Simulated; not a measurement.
# Sn2Mn6N2, a composed functional: a self-consistent calculation at fixed positions

Program: an electronic-structure code (development build), plane waves with its own PAW datasets. The cell is strained, with displaced atoms. It was generated, and needn't be a real material.

## Input

Lengths are in Å, energies in eV and positions fractional. Keys for the starting density, mixing and convergence are left out.

```yaml
crystal:
  lattice:
    - [4.095794, 0.066791, -4.038219]
    - [0.043178, 4.047169, -0.023613]
    - [4.160216, 0.019565, 4.102641]
  atoms:
    - { symbol: Sn, position: [0.9994, 6.6e-05, 0.99166] }
    - { symbol: Sn, position: [0.505036, 0.009898, 0.509582] }
    - { symbol: Mn, position: [0.252116, 0.521299, 0.750443] }
    - { symbol: Mn, position: [0.748881, 0.482083, 0.244748] }
    - { symbol: Mn, position: [0.990454, 0.006836, 0.509324] }
    - { symbol: Mn, position: [0.491985, 0.047455, 0.986285] }
    - { symbol: Mn, position: [0.251384, 0.488807, 0.229234] }
    - { symbol: Mn, position: [0.758114, 0.49531, 0.711425] }
    - { symbol: "N", position: [0.009586, 0.477692, 0.476083] }
    - { symbol: "N", position: [0.501807, 0.535561, 0.991909] }
kpoints:
  mp_grid: { grid: [3, 5, 3], shift: [0.5, 0.0, 0.5] }
magnetization:
  spin_polarized: false
scf:
  occupations: { method: fermi_dirac }
hamiltonian:
  pseudopotentials: { kind: paw }
  xc: { exchange: { rpbe: 0.46, pbe: 0.54 }, correlation: vwn5 }
basis:
  ecutwfc: 420
```

## Result

- Free energy: -36517.7492 eV per cell, -3651.7749 eV per atom (its zero depends on the PAW datasets)
- Energy extrapolated to zero smearing: -36517.4503 eV per cell
- Valence electrons: 128
- k-points at the start of the run: 23
- Spin: not polarised

Electrons near each atom are the smooth valence density's integral over a sphere (radii in Å: Sn 1.40, Mn 1.40, N 1.02). The spheres may overlap, only waves up to 11 Å⁻¹ are summed, and the values aren't ionic charges.

| Atom | Electrons |
|---|---|
| Sn 1 | 12.35 |
| Sn 2 | 12.38 |
| Mn 3 | 14.65 |
| Mn 4 | 14.66 |
| Mn 5 | 14.78 |
| Mn 6 | 14.75 |
| Mn 7 | 14.76 |
| Mn 8 | 14.72 |
| N 9 | 5.02 |
| N 10 | 4.98 |

Long-wave Fourier components of the smooth valence density, as its integral over the cell times exp(-iG·r), in electrons:

| h k l | d, Å | Re | Im |
|---|---|---|---|
| 0 0 1 | 5.842 | -0.98 | 2.58 |
| 1 0 0 | 5.750 | 0.28 | 0.32 |
| 1 0 1 | 4.127 | -11.6 | -6.13 |
| 1 0 -1 | 4.070 | -12.4 | -4.96 |
| 0 1 0 | 4.046 | -12.2 | -5.42 |
| 1 1 0 | 3.346 | 2.35 | 2.61 |
| 0 1 1 | 3.337 | -2.62 | 2.18 |
| 0 1 -1 | 3.316 | 3.35 | -4.16 |
| 1 -1 0 | 3.273 | -1.91 | -1.42 |
| 0 0 2 | 2.921 | 2.97 | -6.40 |
| 1 1 1 | 2.921 | 1.57 | 5.73 |
| 1 1 -1 | 2.887 | 2.50 | 3.61 |
| 2 0 0 | 2.875 | 1.68 | 2.72 |
| 1 -1 1 | 2.859 | 2.53 | -2.16 |

This state isn't known to be the ground state.
